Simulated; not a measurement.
# Mg2In2La, a composed functional: a self-consistent calculation at fixed positions

Program: an electronic-structure code (development build), plane waves with its own PAW datasets. The cell is a known structure type with other elements put in, then strained and with its atoms displaced. It was generated, and needn't be a real material.

## Input

Lengths are in Å, energies in eV and positions fractional. Keys for the starting density, mixing and convergence are left out.

```yaml
crystal:
  lattice:
    - [4.503841, -0.014503, 0.073228]
    - [-0.014503, 4.424889, -0.041453]
    - [0.099332, -0.05623, 5.879491]
  atoms:
    - { symbol: Mg, position: [0.977361, 0.476659, 0.51849] }
    - { symbol: Mg, position: [0.489247, 0.009808, 0.494623] }
    - { symbol: In, position: [0.510247, 0.526134, 0.2148] }
    - { symbol: In, position: [0.495392, 0.471925, 0.749368] }
    - { symbol: La, position: [0.009479, 0.020162, 0.983425] }
kpoints:
  mp_grid: { grid: [4, 4, 3], shift: [0.5, 0.5, 0.0] }
magnetization:
  spin_polarized: false
scf:
  occupations: { method: fermi_dirac }
  lower_state_search: "off"
hamiltonian:
  pseudopotentials: { kind: paw }
  xc: { exchange: slater, correlation: lda }
basis:
  ecutwfc: 420
```

## Result

- Free energy: -20794.7698 eV per cell, -4158.9540 eV per atom (its zero depends on the PAW datasets)
- Energy extrapolated to zero smearing: -20794.7221 eV per cell
- Valence electrons: 57
- k-points at the start of the run: 24
- Spin: not polarised

Electrons near each atom are the smooth valence density's integral over a sphere (radii in Å: Mg 1.40, In 1.40, La 1.40). The spheres may overlap, only waves up to 11 Å⁻¹ are summed, and the values aren't ionic charges.

| Atom | Electrons |
|---|---|
| Mg 1 | 9.16 |
| Mg 2 | 9.19 |
| In 3 | 11.70 |
| In 4 | 11.83 |
| La 5 | 8.19 |

Long-wave Fourier components of the smooth valence density, as its integral over the cell times exp(-iG·r), in electrons:

| h k l | d, Å | Re | Im |
|---|---|---|---|
| 0 0 1 | 5.876 | -7.24 | 1.86 |
| 1 0 0 | 4.502 | -13.3 | 0.58 |
| 0 1 0 | 4.424 | -12.9 | -2.69 |
| 1 0 1 | 3.632 | 4.18 | 0.69 |
| 0 1 -1 | 3.567 | 0.00 | 2.06 |
| 1 0 -1 | 3.518 | 2.61 | -2.18 |
| 0 1 1 | 3.503 | 6.12 | 0.45 |
| 1 -1 0 | 3.165 | 5.48 | -1.01 |
| 1 1 0 | 3.146 | 5.31 | -3.08 |
| 0 0 2 | 2.938 | 3.36 | -3.63 |
| 1 -1 1 | 2.830 | 20.4 | 1.21 |
| 1 1 1 | 2.785 | 15.5 | 1.02 |
| 1 1 -1 | 2.762 | 20.7 | 1.00 |
| 1 -1 -1 | 2.745 | 16.6 | 1.33 |

This state isn't known to be the ground state.
